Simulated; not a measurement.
# Pr2Ag3Zn6, r2SCAN: a self-consistent calculation at fixed positions

Program: an electronic-structure code (development build), plane waves with its own PAW datasets. The cell is a known structure type with other elements put in, then strained and with its atoms displaced. It was generated, and needn't be a real material.

## Input

Lengths are in Å, energies in eV and positions fractional. Keys for the starting density, mixing and convergence are left out.

```yaml
crystal:
  lattice:
    - [7.61584, -0.001496, -0.209829]
    - [-3.809215, 6.748631, 0.024442]
    - [-0.11235, -0.049754, 4.222178]
  atoms:
    - { symbol: Pr, position: [0.33317, 0.644698, 0.962061] }
    - { symbol: Pr, position: [0.647819, 0.332128, 0.00359] }
    - { symbol: Ag, position: [0.386644, 0.998748, 0.512691] }
    - { symbol: Ag, position: [0.629397, 0.632836, 0.512158] }
    - { symbol: Ag, position: [0.995634, 0.358108, 0.524581] }
    - { symbol: Zn, position: [0.690439, 0.993796, 0.514193] }
    - { symbol: Zn, position: [0.264179, 0.266304, 0.491927] }
    - { symbol: Zn, position: [0.997924, 0.71581, 0.512115] }
    - { symbol: Zn, position: [0.191136, 0.997717, 0.984748] }
    - { symbol: Zn, position: [0.837493, 0.834069, 0.006122] }
    - { symbol: Zn, position: [0.988682, 0.177562, 0.000831] }
kpoints:
  mp_grid: { grid: [3, 3, 4], shift: [0.0, 0.0, 0.0] }
magnetization:
  spin_polarized: false
scf:
  occupations: { method: fermi_dirac }
  lower_state_search: standard
hamiltonian:
  pseudopotentials: { kind: paw }
  xc: r2scan
basis:
  ecutwfc: 500
```

## Result

- Free energy: -56661.6651 eV per cell, -5151.0605 eV per atom (its zero depends on the PAW datasets)
- Energy extrapolated to zero smearing: -56661.2606 eV per cell
- Valence electrons: 155
- k-points at the start of the run: 19
- Spin: not polarised

Electrons near each atom are the smooth valence density's integral over a sphere (radii in Å: Pr 1.40, Ag 1.40, Zn 1.40). The spheres may overlap, only waves up to 11 Å⁻¹ are summed, and the values aren't ionic charges.

| Atom | Electrons |
|---|---|
| Pr 1 | 10.32 |
| Pr 2 | 10.31 |
| Ag 3 | 18.38 |
| Ag 4 | 18.31 |
| Ag 5 | 18.35 |
| Zn 6 | 11.38 |
| Zn 7 | 11.29 |
| Zn 8 | 11.24 |
| Zn 9 | 11.47 |
| Zn 10 | 11.46 |
| Zn 11 | 11.53 |

Long-wave Fourier components of the smooth valence density, as its integral over the cell times exp(-iG·r), in electrons:

| h k l | d, Å | Re | Im |
|---|---|---|---|
| 0 1 0 | 6.747 | 12.0 | -1.36 |
| 1 -1 0 | 6.631 | 8.79 | 1.85 |
| 1 0 0 | 6.623 | 7.39 | 0.37 |
| 0 0 1 | 4.217 | -29.5 | 8.15 |
| 1 -2 0 | 3.874 | -20.2 | -24.1 |
| 1 1 0 | 3.869 | -17.9 | -22.9 |
| 2 -1 0 | 3.804 | -12.1 | 22.1 |
| 1 0 -1 | 3.656 | 9.95 | -1.61 |
| 1 -1 -1 | 3.617 | 13.9 | 0.75 |
| 0 1 -1 | 3.614 | 9.80 | -0.26 |
| 0 1 1 | 3.538 | 6.86 | -1.26 |
| 1 -1 1 | 3.502 | 10.1 | -4.61 |
| 1 0 1 | 3.466 | 12.6 | -0.81 |
| 0 2 0 | 3.373 | -4.36 | -0.99 |

This state isn't known to be the ground state.
